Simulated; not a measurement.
# Ce4B4, r2SCAN: a self-consistent calculation at fixed positions

Program: an electronic-structure code (development build), plane waves with its own PAW datasets. The cell is a known structure type with other elements put in, at an estimated volume. It was generated, and needn't be a real material.

## Input

Lengths are in Å, energies in eV and positions fractional. Keys for the starting density, mixing and convergence are left out.

```yaml
crystal:
  lattice:
    - [5.17804, 0.0, 0.0]
    - [0.0, 7.020313, 0.0]
    - [0.0, 0.0, 3.763756]
  atoms:
    - { symbol: Ce, position: [0.125, 0.18, 0.25] }
    - { symbol: Ce, position: [0.875, 0.82, 0.75] }
    - { symbol: Ce, position: [0.625, 0.32, 0.75] }
    - { symbol: Ce, position: [0.375, 0.68, 0.25] }
    - { symbol: B, position: [0.61, 0.036, 0.25] }
    - { symbol: B, position: [0.39, 0.964, 0.75] }
    - { symbol: B, position: [0.11, 0.464, 0.75] }
    - { symbol: B, position: [0.89, 0.536, 0.25] }
kpoints:
  mp_grid: { grid: [4, 3, 5], shift: [0.0, 0.5, 0.5] }
magnetization:
  spin_polarized: false
scf:
  occupations: { method: fermi_dirac }
  lower_state_search: standard
hamiltonian:
  pseudopotentials: { kind: paw }
  xc: r2scan
basis:
  ecutwfc: 500
```

## Result

- Free energy: -26985.2406 eV per cell, -3373.1551 eV per atom (its zero depends on the PAW datasets)
- Energy extrapolated to zero smearing: -26985.0404 eV per cell
- Valence electrons: 60
- k-points at the start of the run: 18
- Spin: not polarised

Electrons near each atom are the smooth valence density's integral over a sphere (radii in Å: Ce 1.40, B 1.15). The spheres may overlap, only waves up to 11 Å⁻¹ are summed, and the values aren't ionic charges.

| Atom | Electrons |
|---|---|
| Ce 1 | 9.49 |
| Ce 2 | 9.49 |
| Ce 3 | 9.49 |
| Ce 4 | 9.49 |
| B 5 | 2.64 |
| B 6 | 2.64 |
| B 7 | 2.64 |
| B 8 | 2.64 |

Long-wave Fourier components of the smooth valence density, as its integral over the cell times exp(-iG·r), in electrons:

| h k l | d, Å | Re | Im |
|---|---|---|---|
| 1 1 0 | 4.167 | 2.29 | 0.00 |
| 1 -1 0 | 4.167 | 2.29 | 0.00 |
| 0 2 0 | 3.510 | -8.56 | 0.00 |
| 1 0 1 | 3.045 | -9.17 | 0.00 |
| 1 0 -1 | 3.045 | 9.17 | 0.00 |
| 1 2 0 | 2.905 | -7.93 | 0.00 |
| 1 -2 0 | 2.905 | 7.93 | 0.00 |
| 1 1 1 | 2.793 | -9.20 | 0.00 |
| 1 1 -1 | 2.793 | 9.20 | 0.00 |
| 1 -1 1 | 2.793 | 9.20 | 0.00 |
| 1 -1 -1 | 2.793 | -9.20 | 0.00 |
| 2 0 0 | 2.589 | 0.50 | 0.00 |
| 0 2 1 | 2.567 | -12.0 | 0.00 |
| 0 2 -1 | 2.567 | 12.0 | 0.00 |

This state isn't known to be the ground state.
